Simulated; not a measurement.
# As3Nb5Pd4, r2SCAN: a self-consistent calculation at fixed positions

Program: an electronic-structure code (development build), plane waves with its own PAW datasets. The cell is a crystal's, with a point defect. It was generated, and needn't be a real material.

## Input

Lengths are in Å, energies in eV and positions fractional. Keys for the starting density, mixing and convergence are left out.

```yaml
crystal:
  lattice:
    - [-0.005904, -0.004837, 3.792866]
    - [5.218335, -5.187602, 1.894962]
    - [5.236596, 5.19996, -1.911247]
  atoms:
    - { symbol: As, position: [0.264423, 0.820566, 0.323631] }
    - { symbol: As, position: [0.74857, 0.183108, 0.691165] }
    - { symbol: As, position: [0.92875, 0.310874, 0.191133] }
    - { symbol: Nb, position: [0.384172, 0.930638, 0.690154] }
    - { symbol: Nb, position: [0.335877, 0.311367, 0.923519] }
    - { symbol: Nb, position: [0.629322, 0.066089, 0.3114] }
    - { symbol: Nb, position: [0.669842, 0.689332, 0.077943] }
    - { symbol: Pd, position: [0.103227, 0.281086, 0.515827] }
    - { symbol: Pd, position: [0.414018, 0.474095, 0.312112] }
    - { symbol: Pd, position: [0.901831, 0.697202, 0.491111] }
    - { symbol: Pd, position: [0.603067, 0.511091, 0.699624] }
    - { symbol: Nb, position: [0.016348, 0.990941, 0.019187] }
kpoints:
  mp_grid: { grid: [5, 3, 3], shift: [0.0, 0.0, 0.5] }
magnetization:
  spin_polarized: false
scf:
  occupations: { method: fermi_dirac, width: 0.0805 }
  lower_state_search: "off"
hamiltonian:
  pseudopotentials: { kind: paw }
  xc: r2scan
basis:
  ecutwfc: 500
```

## Result

- Free energy: -65358.2543 eV per cell, -5446.5212 eV per atom (its zero depends on the PAW datasets)
- Energy extrapolated to zero smearing: -65358.1728 eV per cell
- Valence electrons: 182
- k-points at the start of the run: 23
- Spin: not polarised

Electrons near each atom are the smooth valence density's integral over a sphere (radii in Å: As 1.40, Nb 1.40, Pd 1.40). The spheres may overlap, only waves up to 11 Å⁻¹ are summed, and the values aren't ionic charges.

| Atom | Electrons |
|---|---|
| As 1 | 14.74 |
| As 2 | 14.76 |
| As 3 | 14.72 |
| Nb 4 | 11.14 |
| Nb 5 | 11.21 |
| Nb 6 | 11.36 |
| Nb 7 | 11.09 |
| Pd 8 | 17.75 |
| Pd 9 | 17.63 |
| Pd 10 | 17.51 |
| Pd 11 | 17.39 |
| Nb 12 | 11.39 |

Long-wave Fourier components of the smooth valence density, as its integral over the cell times exp(-iG·r), in electrons:

| h k l | d, Å | Re | Im |
|---|---|---|---|
| 0 0 1 | 7.376 | -27.6 | -12.6 |
| 0 1 0 | 7.358 | -11.4 | -14.2 |
| 0 1 1 | 5.227 | 19.3 | -1.08 |
| 0 1 -1 | 5.191 | -1.17 | -6.13 |
| 0 0 2 | 3.688 | -12.0 | -7.78 |
| 0 2 0 | 3.679 | -12.5 | 8.60 |
| 1 0 -1 | 3.569 | 7.28 | 11.2 |
| 1 1 -1 | 3.566 | 1.80 | -1.63 |
| 1 1 0 | 3.562 | 12.1 | -13.2 |
| 1 0 0 | 3.560 | -3.11 | 5.51 |
| 0 1 2 | 3.306 | -3.25 | 9.76 |
| 0 2 1 | 3.301 | 21.1 | 10.5 |
| 0 1 -2 | 3.288 | 10.9 | 8.85 |
| 0 2 -1 | 3.283 | -1.15 | -1.00 |

This state isn't known to be the ground state.
